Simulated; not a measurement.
# Mn3NiN, a composed functional: a self-consistent calculation at fixed positions

Program: an electronic-structure code (development build), plane waves with its own PAW datasets. The cell is a crystal's, with a point defect. It was generated, and needn't be a real material.

## Input

Lengths are in Å, energies in eV and positions fractional. Keys for the starting density, mixing and convergence are left out.

```yaml
crystal:
  lattice:
    - [3.906985, 0.018951, -0.082721]
    - [0.018951, 3.982892, -0.056374]
    - [-0.082721, -0.056374, 3.953429]
  atoms:
    - { symbol: Mn, position: [0.001499, 0.99844, 0.002436], spin: 4.5 }
    - { symbol: Ni, position: [0.999554, 0.505239, 0.503606], spin: 2.0 }
    - { symbol: Mn, position: [0.519745, 0.999504, 0.497084], spin: 4.5 }
    - { symbol: Mn, position: [0.48337, 0.504884, 0.994763], spin: 4.5 }
    - { symbol: "N", position: [0.481844, 0.499743, 0.497636] }
kpoints:
  mp_grid: { grid: [5, 5, 5], shift: [0, 0, 0] }
magnetization:
  spin_polarized: true
scf:
  occupations: { method: fermi_dirac, width: 0.0168 }
hamiltonian:
  pseudopotentials: { kind: paw }
  xc: { exchange: pbe, correlation: pbe, exx: { coeff: 0.092 } }
basis:
  ecutwfc: 420
```

## Result

- Free energy: -17918.7250 eV per cell, -3583.7450 eV per atom (its zero depends on the PAW datasets)
- Energy extrapolated to zero smearing: -17918.7249 eV per cell
- Valence electrons: 68
- k-points at the start of the run: 63
- Spin: collinear
- Total spin moment of the cell: about 2.7 μB

Electrons near each atom are the smooth valence density's integral over a sphere (radii in Å: Mn 1.40, Ni 1.38, N 1.02). The spheres may overlap, only waves up to 11 Å⁻¹ are summed, and the values aren't ionic charges. The spin moments are the program's own, from other spheres that don't overlap.

| Atom | Electrons | Spin moment, μB |
|---|---|---|
| Mn 1 | 14.12 | -4.12 |
| Ni 2 | 18.03 | 0.12 |
| Mn 3 | 14.68 | 3.04 |
| Mn 4 | 14.73 | 3.01 |
| N 5 | 5.09 | -0.06 |

Long-wave Fourier components of the smooth valence density, as the integral over the cell of the density times exp(-iG·r), in electrons:

| h k l | d, Å | Re | Im |
|---|---|---|---|
| 0 1 0 | 3.982 | -7.26 | 1.02 |
| 0 0 1 | 3.950 | -7.26 | 0.28 |
| 1 0 0 | 3.904 | -0.50 | -0.28 |
| 0 1 -1 | 2.844 | 6.38 | 0.87 |
| 1 0 -1 | 2.837 | -0.23 | -2.11 |
| 1 1 0 | 2.800 | -0.14 | 2.72 |
| 1 -1 0 | 2.776 | -0.22 | 2.29 |
| 0 1 1 | 2.765 | 6.27 | -0.96 |
| 1 0 1 | 2.720 | -0.24 | -1.94 |
| 1 1 -1 | 2.340 | 35.0 | -1.08 |
| 1 -1 -1 | 2.282 | 34.3 | 0.03 |
| 1 -1 1 | 2.260 | 34.0 | 0.03 |
| 1 1 1 | 2.232 | 33.7 | -1.02 |
| 0 2 0 | 1.991 | 34.8 | -0.94 |

This state isn't known to be the ground state.
